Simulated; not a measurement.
# O6Ba2MoCo, PBE +U: a self-consistent calculation at fixed positions

Program: an electronic-structure code (development build), plane waves with its own PAW datasets. The cell is strained, with displaced atoms. It was generated, and needn't be a real material.

## Input

Lengths are in Å, energies in eV and positions fractional. Keys for the starting density, mixing and convergence are left out.

```yaml
crystal:
  lattice:
    - [0.06634, 4.070126, 4.014688]
    - [4.109565, 0.007558, 4.07347]
    - [4.062022, 4.081365, 0.055101]
  atoms:
    - { symbol: O, position: [0.7409, 0.23581, 0.288254] }
    - { symbol: O, position: [0.239922, 0.775715, 0.246866] }
    - { symbol: O, position: [0.251127, 0.748318, 0.728698] }
    - { symbol: O, position: [0.712615, 0.261614, 0.765306] }
    - { symbol: O, position: [0.240782, 0.284929, 0.712373] }
    - { symbol: O, position: [0.747051, 0.721733, 0.29012] }
    - { symbol: Ba, position: [0.262958, 0.25899, 0.243632] }
    - { symbol: Ba, position: [0.750471, 0.736358, 0.751741] }
    - { symbol: Mo, position: [0.540104, 0.473559, 0.497852], spin: 2.0 }
    - { symbol: Co, position: [0.003468, 0.993349, 0.999705], spin: -3.0 }
kpoints:
  mp_grid: { grid: [4, 4, 4], shift: [0.5, 0.5, 0.5] }
magnetization:
  spin_polarized: true
scf:
  occupations: { method: fermi_dirac }
hamiltonian:
  pseudopotentials: { kind: paw }
  xc: pbe
  hubbard:
    projectors: all-electron-ortho-atomic
    sites: [{ species: Co, l: d, u_eff: 5.66 }]
basis:
  ecutwfc: 420
```

## Result

- Free energy: -25390.8817 eV per cell, -2539.0882 eV per atom (its zero depends on the PAW datasets)
- Energy extrapolated to zero smearing: -25390.8815 eV per cell
- Valence electrons: 87
- k-points at the start of the run: 32
- Spin: collinear
- Total spin moment of the cell: about -3.0 μB

Electrons near each atom are the smooth valence density's integral over a sphere (radii in Å: O 0.95, Ba 1.40, Mo 1.40, Co 1.39). The spheres may overlap, only waves up to 11 Å⁻¹ are summed, and the values aren't ionic charges. The spin moments are the program's own, from other spheres that don't overlap.

| Atom | Electrons | Spin moment, μB |
|---|---|---|
| O 1 | 5.76 | -0.02 |
| O 2 | 5.65 | -0.04 |
| O 3 | 5.67 | -0.03 |
| O 4 | 5.78 | -0.02 |
| O 5 | 5.69 | -0.02 |
| O 6 | 5.76 | -0.02 |
| Ba 7 | 7.42 | 0.00 |
| Ba 8 | 7.42 | 0.00 |
| Mo 9 | 13.81 | -0.04 |
| Co 10 | 16.45 | -2.54 |

Eigenvalues of the Hubbard occupation matrices (spin up; spin down):

- Co 10 3d: 0.05 0.10 0.13 0.99 0.99; 0.99 0.99 0.99 0.99 1.00

Long-wave Fourier components of the smooth valence density, as its integral over the cell times exp(-iG·r), in electrons:

| h k l | d, Å | Re | Im |
|---|---|---|---|
| 1 1 1 | 4.723 | 3.94 | 0.95 |
| 0 1 0 | 4.711 | 2.22 | -0.94 |
| 0 0 1 | 4.637 | 0.52 | 0.03 |
| 1 0 0 | 4.620 | 3.04 | 1.82 |
| 1 0 1 | 4.072 | 22.5 | -3.40 |
| 0 1 1 | 4.051 | 23.1 | 0.13 |
| 1 1 0 | 4.015 | 23.3 | 0.66 |
| 1 2 1 | 2.893 | 16.9 | -0.15 |
| 1 1 2 | 2.879 | 16.9 | 0.53 |
| 1 -1 0 | 2.865 | 16.2 | -5.67 |
| 0 1 -1 | 2.861 | 17.3 | 3.28 |
| 2 1 1 | 2.858 | 16.5 | -3.88 |
| 1 0 -1 | 2.812 | 16.3 | -1.95 |
| 1 2 2 | 2.464 | 7.11 | 0.14 |

This state isn't known to be the ground state.
